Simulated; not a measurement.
# CoSe4RuNi2, r2SCAN: a self-consistent calculation at fixed positions

Program: an electronic-structure code (development build), plane waves with its own PAW datasets. The cell is a known structure type with other elements put in, then strained and with its atoms displaced. It was generated, and needn't be a real material.

## Input

Lengths are in Å, energies in eV and positions fractional. Keys for the starting density, mixing and convergence are left out.

```yaml
crystal:
  lattice:
    - [0.038476, 5.199605, 0.037791]
    - [5.296129, 0.038476, -0.125378]
    - [2.792453, 2.581318, -5.336109]
  atoms:
    - { symbol: Co, position: [0.988922, 0.013871, 0.991814] }
    - { symbol: Se, position: [0.397552, 0.395685, 0.707265] }
    - { symbol: Se, position: [0.62528, 0.099024, 0.255915] }
    - { symbol: Se, position: [0.909082, 0.895858, 0.732668] }
    - { symbol: Se, position: [0.116324, 0.625928, 0.258764] }
    - { symbol: Ru, position: [0.515899, 0.508161, 0.994426] }
    - { symbol: Ni, position: [0.743566, 0.249104, 0.487544] }
    - { symbol: Ni, position: [0.244018, 0.759194, 0.512585] }
kpoints:
  mp_grid: { grid: [4, 4, 4], shift: [0.0, 0.5, 0.0] }
magnetization:
  spin_polarized: false
scf:
  occupations: { method: fermi_dirac }
  lower_state_search: "off"
hamiltonian:
  pseudopotentials: { kind: paw }
  xc: r2scan
total_charge: -1
basis:
  ecutwfc: 500
```

## Result

- Free energy: -44613.5854 eV per cell, -5576.6982 eV per atom (its zero depends on the PAW datasets)
- Energy extrapolated to zero smearing: -44613.4583 eV per cell
- Valence electrons: 134
- k-points at the start of the run: 32
- Spin: not polarised

Electrons near each atom are the smooth valence density's integral over a sphere (radii in Å: Co 1.39, Se 1.40, Ru 1.40, Ni 1.38). The spheres may overlap, only waves up to 11 Å⁻¹ are summed, and the values aren't ionic charges.

| Atom | Electrons |
|---|---|
| Co 1 | 17.07 |
| Se 2 | 15.56 |
| Se 3 | 15.65 |
| Se 4 | 15.66 |
| Se 5 | 15.39 |
| Ru 6 | 15.38 |
| Ni 7 | 18.17 |
| Ni 8 | 18.45 |

Long-wave Fourier components of the smooth valence density, as its integral over the cell times exp(-iG·r), in electrons:

| h k l | d, Å | Re | Im |
|---|---|---|---|
| 0 0 1 | 5.287 | -10.3 | 0.72 |
| 0 1 1 | 4.824 | 1.77 | -0.32 |
| 1 0 0 | 4.693 | 3.09 | 2.06 |
| 0 1 0 | 4.645 | 4.48 | 1.05 |
| 1 0 1 | 4.638 | 7.04 | 4.55 |
| 1 1 1 | 3.737 | -4.20 | 3.15 |
| 1 -1 0 | 3.680 | -4.53 | -0.23 |
| 1 1 2 | 3.085 | 51.6 | -43.1 |
| 1 -1 -1 | 3.084 | 44.7 | -41.1 |
| 1 1 0 | 3.019 | 54.0 | 41.1 |
| 0 1 2 | 3.000 | 3.54 | 0.12 |
| 1 -1 1 | 2.961 | 48.0 | 46.7 |
| 1 0 -1 | 2.938 | 1.26 | 2.35 |
| 1 0 2 | 2.897 | -4.99 | 4.41 |

This state isn't known to be the ground state.
